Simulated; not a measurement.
# Sr2MoMgO6, r2SCAN: a self-consistent calculation at fixed positions

Program: an electronic-structure code (development build), plane waves with its own PAW datasets. The cell matches entry 4001302 of the Crystallography Open Database, at 0.979 times its volume per atom.

## Input

Lengths are in Å, energies in eV and positions fractional. Keys for the starting density, mixing and convergence are left out.

```yaml
crystal:
  lattice:
    - [0.000367, 5.526035, 0.0]
    - [5.526571, 0.0, 0.0]
    - [2.761568, 2.762382, -3.931065]
  atoms:
    - { symbol: Sr, position: [0.2477, 0.7505, 0.5028] }
    - { symbol: Sr, position: [0.7523, 0.2495, 0.4972] }
    - { symbol: Mo, position: [0.0, 0.0, 0.0] }
    - { symbol: Mg, position: [0.5, 0.5, 0.0] }
    - { symbol: O, position: [0.25133, 0.23293, 0.51034] }
    - { symbol: O, position: [0.74867, 0.76707, 0.48966] }
    - { symbol: O, position: [0.20984, 0.26875, 0.009] }
    - { symbol: O, position: [0.79016, 0.73125, 0.991] }
    - { symbol: O, position: [0.27428, 0.78411, 0.98446] }
    - { symbol: O, position: [0.72572, 0.21589, 0.01554] }
kpoints:
  mp_grid: { grid: [4, 4, 5], shift: [0.0, 0.0, 0.0] }
magnetization:
  spin_polarized: false
scf:
  occupations: { method: fermi_dirac, width: 0.0301 }
  lower_state_search: "off"
hamiltonian:
  pseudopotentials: { kind: paw }
  xc: r2scan
basis:
  ecutwfc: 500
```

## Result

- Free energy: -17428.8882 eV per cell, -1742.8888 eV per atom (its zero depends on the PAW datasets)
- Energy extrapolated to zero smearing: -17428.8882 eV per cell
- Valence electrons: 80
- k-points at the start of the run: 42
- Spin: not polarised

Electrons near each atom are the smooth valence density's integral over a sphere (radii in Å: Sr 1.40, Mo 1.40, Mg 1.40, O 0.95). The spheres may overlap, only waves up to 11 Å⁻¹ are summed, and the values aren't ionic charges.

| Atom | Electrons |
|---|---|
| Sr 1 | 8.05 |
| Sr 2 | 8.05 |
| Mo 3 | 13.72 |
| Mg 4 | 10.13 |
| O 5 | 5.78 |
| O 6 | 5.78 |
| O 7 | 5.79 |
| O 8 | 5.79 |
| O 9 | 5.79 |
| O 10 | 5.79 |

Long-wave Fourier components of the smooth valence density, as the integral over the cell of the density times exp(-iG·r), in electrons:

| h k l | d, Å | Re | Im |
|---|---|---|---|
| 0 1 0 | 4.522 | 4.11 | 0.00 |
| 1 0 0 | 4.521 | 3.03 | 0.00 |
| 1 0 1 | 4.521 | 4.23 | 0.00 |
| 0 1 1 | 4.520 | 0.50 | 0.00 |
| 0 0 1 | 3.931 | 15.4 | 0.00 |
| 1 1 1 | 3.908 | 15.1 | 0.00 |
| 1 -1 0 | 3.908 | 14.7 | 0.00 |
| 1 1 0 | 2.772 | 13.0 | 0.00 |
| 1 -1 1 | 2.772 | 13.3 | 0.00 |
| 1 -1 -1 | 2.771 | 12.7 | 0.00 |
| 1 1 2 | 2.771 | 13.3 | 0.00 |
| 0 2 1 | 2.763 | 14.2 | 0.00 |
| 2 0 1 | 2.763 | 14.5 | 0.00 |
| 0 1 -1 | 2.368 | -0.11 | 0.00 |

This state isn't known to be the ground state.
